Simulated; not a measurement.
# Mn4Co4Cd4, a composed functional: a self-consistent calculation at fixed positions

Program: an electronic-structure code (development build), plane waves with its own PAW datasets. The cell is a known structure type with other elements put in, at an estimated volume. It was generated, and needn't be a real material.

## Input

Lengths are in Å, energies in eV and positions fractional. Keys for the starting density, mixing and convergence are left out.

```yaml
crystal:
  lattice:
    - [6.316521, 0.0, 0.0]
    - [0.0, 3.977389, 0.0]
    - [0.0, 0.0, 7.393342]
  atoms:
    - { symbol: Mn, position: [0.9807, 0.25, 0.1701] }
    - { symbol: Mn, position: [0.5193, 0.75, 0.6701] }
    - { symbol: Mn, position: [0.4807, 0.25, 0.3299] }
    - { symbol: Mn, position: [0.0193, 0.75, 0.8299] }
    - { symbol: Co, position: [0.1834, 0.25, 0.5706] }
    - { symbol: Co, position: [0.3166, 0.75, 0.0706] }
    - { symbol: Co, position: [0.6834, 0.25, 0.9294] }
    - { symbol: Co, position: [0.8166, 0.75, 0.4294] }
    - { symbol: Cd, position: [0.7709, 0.25, 0.6167] }
    - { symbol: Cd, position: [0.7291, 0.75, 0.1167] }
    - { symbol: Cd, position: [0.2709, 0.25, 0.8833] }
    - { symbol: Cd, position: [0.2291, 0.75, 0.3833] }
kpoints:
  mp_grid: { grid: [3, 5, 3], shift: [0.5, 0.0, 0.5] }
magnetization:
  spin_polarized: false
scf:
  occupations: { method: fermi_dirac, width: 0.1408 }
  lower_state_search: "off"
hamiltonian:
  pseudopotentials: { kind: paw }
  xc: { exchange: { pbe: 0.78, rpbe: 0.22 }, correlation: lyp }
basis:
  ecutwfc: 420
```

## Result

- Free energy: -69110.5275 eV per cell, -5759.2106 eV per atom (its zero depends on the PAW datasets)
- Energy extrapolated to zero smearing: -69109.4657 eV per cell
- Valence electrons: 208
- k-points at the start of the run: 12
- Spin: not polarised

Electrons near each atom are the smooth valence density's integral over a sphere (radii in Å: Mn 1.40, Co 1.39, Cd 1.40). The spheres may overlap, only waves up to 11 Å⁻¹ are summed, and the values aren't ionic charges.

| Atom | Electrons |
|---|---|
| Mn 1 | 14.23 |
| Mn 2 | 14.23 |
| Mn 3 | 14.23 |
| Mn 4 | 14.23 |
| Co 5 | 16.70 |
| Co 6 | 16.70 |
| Co 7 | 16.70 |
| Co 8 | 16.70 |
| Cd 9 | 19.22 |
| Cd 10 | 19.22 |
| Cd 11 | 19.22 |
| Cd 12 | 19.22 |

Long-wave Fourier components of the smooth valence density, as its integral over the cell times exp(-iG·r), in electrons:

| h k l | d, Å | Re | Im |
|---|---|---|---|
| 1 0 1 | 4.803 | -4.04 | 0.00 |
| 1 0 -1 | 4.803 | -4.04 | 0.00 |
| 0 0 2 | 3.697 | 16.4 | 0.00 |
| 0 1 1 | 3.503 | 23.1 | 0.00 |
| 0 1 -1 | 3.503 | -23.1 | 0.00 |
| 1 0 2 | 3.191 | 22.8 | 0.00 |
| 1 0 -2 | 3.191 | -22.8 | 0.00 |
| 2 0 0 | 3.158 | -47.0 | 0.00 |
| 1 1 1 | 3.063 | 4.43 | 0.00 |
| 1 1 -1 | 3.063 | 4.43 | 0.00 |
| 1 -1 1 | 3.063 | -4.43 | 0.00 |
| 1 -1 -1 | 3.063 | -4.43 | 0.00 |
| 2 0 1 | 2.904 | 15.4 | 0.00 |
| 2 0 -1 | 2.904 | -15.4 | 0.00 |

This state isn't known to be the ground state.
